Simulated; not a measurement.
# MnS, a composed functional: a self-consistent calculation at fixed positions

Program: an electronic-structure code (development build), plane waves with its own PAW datasets. The cell is a known structure type with other elements put in, then strained and with its atoms displaced. It was generated, and needn't be a real material.

## Input

Lengths are in Å, energies in eV and positions fractional. Keys for the starting density, mixing and convergence are left out.

```yaml
crystal:
  lattice:
    - [0.010382, 2.573529, 2.564248]
    - [2.573983, 0.012458, 2.562172]
    - [2.56608, 2.56355, 0.020361]
  atoms:
    - { symbol: Mn, position: [0.034992, 0.962889, 0.908108], spin: 4.5 }
    - { symbol: S, position: [0.562763, 0.402027, 0.479758] }
kpoints:
  mp_grid: { grid: [6, 6, 6], shift: [0, 0, 0] }
magnetization:
  spin_polarized: true
scf:
  occupations: { method: fermi_dirac, width: 0.0193 }
hamiltonian:
  pseudopotentials: { kind: paw }
  xc:
    exchange: pbe
    correlation: pbe
    exx: { coeff: 0.446, omega: 0.322 }
basis:
  ecutwfc: 420
```

## Result

- Free energy: -4803.5144 eV per cell, -2401.7572 eV per atom (its zero depends on the PAW datasets)
- Energy extrapolated to zero smearing: -4803.5144 eV per cell
- Valence electrons: 21
- k-points at the start of the run: 112
- Spin: collinear
- Total spin moment of the cell: about 5.0 μB

Electrons near each atom are the smooth valence density's integral over a sphere (radii in Å: Mn 1.40, S 1.32). The spheres may overlap, only waves up to 11 Å⁻¹ are summed, and the values aren't ionic charges. The spin moments are the program's own, from other spheres that don't overlap.

| Atom | Electrons | Spin moment, μB |
|---|---|---|
| Mn 1 | 14.03 | 4.36 |
| S 2 | 5.61 | 0.12 |

Long-wave Fourier components of the smooth valence density, as its integral over the cell times exp(-iG·r), in electrons:

| h k l | d, Å | Re | Im |
|---|---|---|---|
| 1 1 1 | 2.973 | 6.00 | 4.82 |
| 1 0 0 | 2.957 | 7.55 | -1.20 |
| 0 1 0 | 2.954 | 7.81 | 0.81 |
| 0 0 1 | 2.941 | 5.95 | 5.28 |
| 0 1 1 | 2.565 | 7.86 | 8.08 |
| 1 0 1 | 2.562 | 10.6 | 2.76 |
| 1 1 0 | 2.553 | 11.2 | 0.54 |
| 2 1 1 | 1.816 | 6.83 | 2.47 |
| 1 2 1 | 1.816 | 4.92 | 5.40 |
| 1 1 2 | 1.813 | 3.06 | 6.50 |
| 1 -1 0 | 1.812 | 6.38 | -3.35 |
| 1 0 -1 | 1.803 | 5.12 | -5.08 |
| 0 1 -1 | 1.801 | 6.75 | -2.11 |
| 1 2 2 | 1.550 | 0.94 | 5.55 |

This state isn't known to be the ground state.
